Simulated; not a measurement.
# Co3S2Sn3ZnF6, a composed functional +U: a self-consistent calculation at fixed positions

Program: an electronic-structure code (development build), plane waves with its own PAW datasets. The cell is a stack of two films. It was generated, and needn't be a real material.

## Input

Lengths are in Å, energies in eV and positions fractional. Keys for the starting density, mixing and convergence are left out.

```yaml
crystal:
  lattice:
    - [5.251849, 0.023002, 0.011664]
    - [-2.605999, 4.546132, 0.001044]
    - [0.020913, 0.014234, 9.538097]
  atoms:
    - { symbol: Co, position: [0.794662, 0.046017, 0.278521], spin: 3.0 }
    - { symbol: Co, position: [0.621261, 0.230351, 0.060678], spin: 3.0 }
    - { symbol: Co, position: [0.292911, 0.027642, 0.285093], spin: 3.0 }
    - { symbol: S, position: [0.163334, 0.276414, 0.412426] }
    - { symbol: S, position: [0.409444, 0.759359, 0.15239] }
    - { symbol: Sn, position: [0.155726, 0.20724, 0.049251] }
    - { symbol: Sn, position: [0.82934, 0.531822, 0.28323] }
    - { symbol: Zn, position: [0.866217, 0.651717, 0.920597] }
    - { symbol: F, position: [0.868172, 0.050968, 0.787585] }
    - { symbol: F, position: [0.442372, 0.238914, 0.785432] }
    - { symbol: F, position: [0.26459, 0.647658, 0.787245] }
    - { symbol: F, position: [0.19715, 0.921883, 0.55003] }
    - { symbol: F, position: [0.568728, 0.697586, 0.560411] }
    - { symbol: F, position: [0.780021, 0.314506, 0.556877] }
    - { symbol: Sn, position: [0.519991, 0.973651, 0.668413] }
kpoints:
  mp_grid: { grid: [4, 4, 2], shift: [0.0, 0.5, 0.0] }
magnetization:
  spin_polarized: true
scf:
  occupations: { method: fermi_dirac }
hamiltonian:
  pseudopotentials: { kind: paw }
  xc: { exchange: { rpw86: 0.63, slater: 0.37 }, correlation: lyp }
  hubbard:
    projectors: all-electron-ortho-atomic
    sites: [{ species: Co, l: d, u_eff: 1.18 }]
basis:
  ecutwfc: 420
```

## Result

- Free energy: -43169.6320 eV per cell, -2877.9755 eV per atom (its zero depends on the PAW datasets)
- Energy extrapolated to zero smearing: -43169.5544 eV per cell
- Valence electrons: 159
- k-points at the start of the run: 16
- Spin: collinear
- Total spin moment of the cell: about 3.0 μB

Electrons near each atom are the smooth valence density's integral over a sphere (radii in Å: Co 1.39, S 1.32, Sn 1.40, Zn 1.40, F 0.96). The spheres may overlap, only waves up to 11 Å⁻¹ are summed, and the values aren't ionic charges. The spin moments are the program's own, from other spheres that don't overlap.

| Atom | Electrons | Spin moment, μB |
|---|---|---|
| Co 1 | 17.10 | 0.77 |
| Co 2 | 16.79 | 1.21 |
| Co 3 | 17.09 | 0.90 |
| S 4 | 5.34 | 0.06 |
| S 5 | 5.54 | 0.02 |
| Sn 6 | 12.26 | -0.02 |
| Sn 7 | 12.29 | -0.02 |
| Zn 8 | 10.96 | -0.01 |
| F 9 | 6.67 | 0.00 |
| F 10 | 6.69 | 0.01 |
| F 11 | 6.70 | 0.00 |
| F 12 | 6.70 | 0.02 |
| F 13 | 6.73 | 0.01 |
| F 14 | 6.71 | 0.00 |
| Sn 15 | 13.16 | 0.00 |

Long-wave Fourier components of the smooth valence density, as its integral over the cell times exp(-iG·r), in electrons:

| h k l | d, Å | Re | Im |
|---|---|---|---|
| 0 0 1 | 9.538 | 5.93 | -18.4 |
| 0 0 2 | 4.769 | -19.9 | -5.62 |
| 1 0 0 | 4.568 | -9.24 | 12.6 |
| 0 1 0 | 4.558 | 30.5 | -19.7 |
| 1 -1 0 | 4.533 | -16.1 | -15.7 |
| 1 0 1 | 4.128 | 8.01 | -6.00 |
| 0 1 1 | 4.117 | -23.5 | -24.2 |
| 1 0 -1 | 4.111 | -0.84 | 13.7 |
| 0 1 -1 | 4.107 | 6.01 | -3.10 |
| 1 -1 1 | 4.098 | -3.83 | -11.4 |
| 1 -1 -1 | 4.091 | 13.9 | -6.57 |
| 1 0 2 | 3.308 | 2.42 | 22.8 |
| 0 1 2 | 3.300 | -30.0 | -13.6 |
| 1 0 -2 | 3.290 | 2.62 | -21.5 |

This state isn't known to be the ground state.
